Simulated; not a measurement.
# PdAl, PBE: a self-consistent calculation at fixed positions

Program: an electronic-structure code (development build), plane waves with its own PAW datasets. The cell is a known structure type with other elements put in, then strained and with its atoms displaced. It was generated, and needn't be a real material.

## Input

Lengths are in Å, energies in eV and positions fractional. Keys for the starting density, mixing and convergence are left out.

```yaml
crystal:
  lattice:
    - [3.007743, 0.001525, 0.005662]
    - [0.001525, 3.029722, 0.010257]
    - [0.005662, 0.010257, 3.021459]
  atoms:
    - { symbol: Pd, position: [0.494852, 0.504894, 0.492218] }
    - { symbol: Al, position: [0.994742, 0.993049, 0.989258] }
kpoints:
  mp_grid: { grid: [6, 6, 6], shift: [0.5, 0.0, 0.0] }
magnetization:
  spin_polarized: false
scf:
  occupations: { method: fermi_dirac }
  lower_state_search: "off"
hamiltonian:
  pseudopotentials: { kind: paw }
  xc: pbe
basis:
  ecutwfc: 420
```

## Result

- Free energy: -7512.0217 eV per cell, -3756.0108 eV per atom (its zero depends on the PAW datasets)
- Energy extrapolated to zero smearing: -7512.0070 eV per cell
- Valence electrons: 21
- k-points at the start of the run: 108
- Spin: not polarised

Electrons near each atom are the smooth valence density's integral over a sphere (radii in Å: Pd 1.40, Al 1.40). The spheres may overlap, only waves up to 11 Å⁻¹ are summed, and the values aren't ionic charges.

| Atom | Electrons |
|---|---|
| Pd 1 | 17.60 |
| Al 2 | 2.41 |

Long-wave Fourier components of the smooth valence density, as the integral over the cell of the density times exp(-iG·r), in electrons:

| h k l | d, Å | Re | Im |
|---|---|---|---|
| 0 1 0 | 3.030 | -11.2 | 0.40 |
| 0 0 1 | 3.021 | -11.2 | -0.54 |
| 1 0 0 | 3.008 | -11.2 | -0.36 |
| 0 1 1 | 2.147 | 8.06 | 0.14 |
| 1 0 1 | 2.136 | 7.97 | 0.65 |
| 1 1 0 | 2.136 | 7.99 | 0.01 |
| 1 -1 0 | 2.133 | 7.96 | 0.51 |
| 0 1 -1 | 2.132 | 7.95 | -0.64 |
| 1 0 -1 | 2.128 | 7.95 | -0.13 |
| 1 1 1 | 1.750 | -6.04 | -0.32 |
| 1 -1 -1 | 1.744 | -6.01 | -0.07 |
| 1 -1 1 | 1.741 | -5.95 | -0.66 |
| 1 1 -1 | 1.738 | -5.96 | 0.27 |
| 0 2 0 | 1.515 | 4.19 | -0.28 |

This state isn't known to be the ground state.
